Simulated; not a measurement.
# Si2Al2Sr3, PBE: a self-consistent calculation at fixed positions

Program: an electronic-structure code (development build), plane waves with its own PAW datasets. The cell is disordered. It was generated, and needn't be a real material.

## Input

Lengths are in Å, energies in eV and positions fractional. Keys for the starting density, mixing and convergence are left out.

```yaml
crystal:
  lattice:
    - [6.005481, 0.701779, 1.317368]
    - [0.903331, 6.357727, -0.238342]
    - [-0.075699, 0.10722, 5.417952]
  atoms:
    - { symbol: Si, position: [0.802524, 0.438861, 0.614764] }
    - { symbol: Si, position: [0.419012, 0.361933, 0.600041] }
    - { symbol: Al, position: [0.477216, 0.620952, 0.050434] }
    - { symbol: Al, position: [0.958934, 0.958137, 0.45857] }
    - { symbol: Sr, position: [0.989534, 0.556944, 0.071425] }
    - { symbol: Sr, position: [0.707572, 0.123688, 0.021701] }
    - { symbol: Sr, position: [0.455077, 0.874406, 0.561656] }
kpoints:
  mp_grid: { grid: [3, 3, 4], shift: [0.0, 0.0, 0.0] }
magnetization:
  spin_polarized: false
scf:
  occupations: { method: fermi_dirac }
  lower_state_search: "off"
hamiltonian:
  pseudopotentials: { kind: paw }
  xc: pbe
basis:
  ecutwfc: 420
```

## Result

- Free energy: -12978.0366 eV per cell, -1854.0052 eV per atom (its zero depends on the PAW datasets)
- Energy extrapolated to zero smearing: -12977.9575 eV per cell
- Valence electrons: 44
- k-points at the start of the run: 19
- Spin: not polarised

Electrons near each atom are the smooth valence density's integral over a sphere (radii in Å: Si 1.40, Al 1.40, Sr 1.40). The spheres may overlap, only waves up to 11 Å⁻¹ are summed, and the values aren't ionic charges.

| Atom | Electrons |
|---|---|
| Si 1 | 3.13 |
| Si 2 | 3.01 |
| Al 3 | 1.91 |
| Al 4 | 1.83 |
| Sr 5 | 8.10 |
| Sr 6 | 8.10 |
| Sr 7 | 8.12 |

Long-wave Fourier components of the smooth valence density, as its integral over the cell times exp(-iG·r), in electrons:

| h k l | d, Å | Re | Im |
|---|---|---|---|
| 0 1 0 | 6.221 | -0.51 | 1.43 |
| 1 0 0 | 5.869 | -3.37 | 7.45 |
| 0 0 1 | 5.295 | 2.76 | 1.00 |
| 1 1 0 | 4.928 | -3.32 | 1.82 |
| 1 0 1 | 4.427 | 9.48 | 1.53 |
| 0 1 -1 | 4.182 | -5.12 | -5.58 |
| 0 1 1 | 3.897 | -3.75 | -2.50 |
| 1 1 1 | 3.848 | 3.58 | 11.0 |
| 1 -1 0 | 3.819 | -13.3 | 2.13 |
| 1 0 -1 | 3.572 | 6.56 | 10.7 |
| 1 1 -1 | 3.406 | -3.08 | 8.57 |
| 1 -1 1 | 3.406 | -5.56 | 0.81 |
| 0 2 0 | 3.111 | 4.81 | -1.48 |
| 1 2 0 | 3.086 | 10.4 | -5.00 |

This state isn't known to be the ground state.
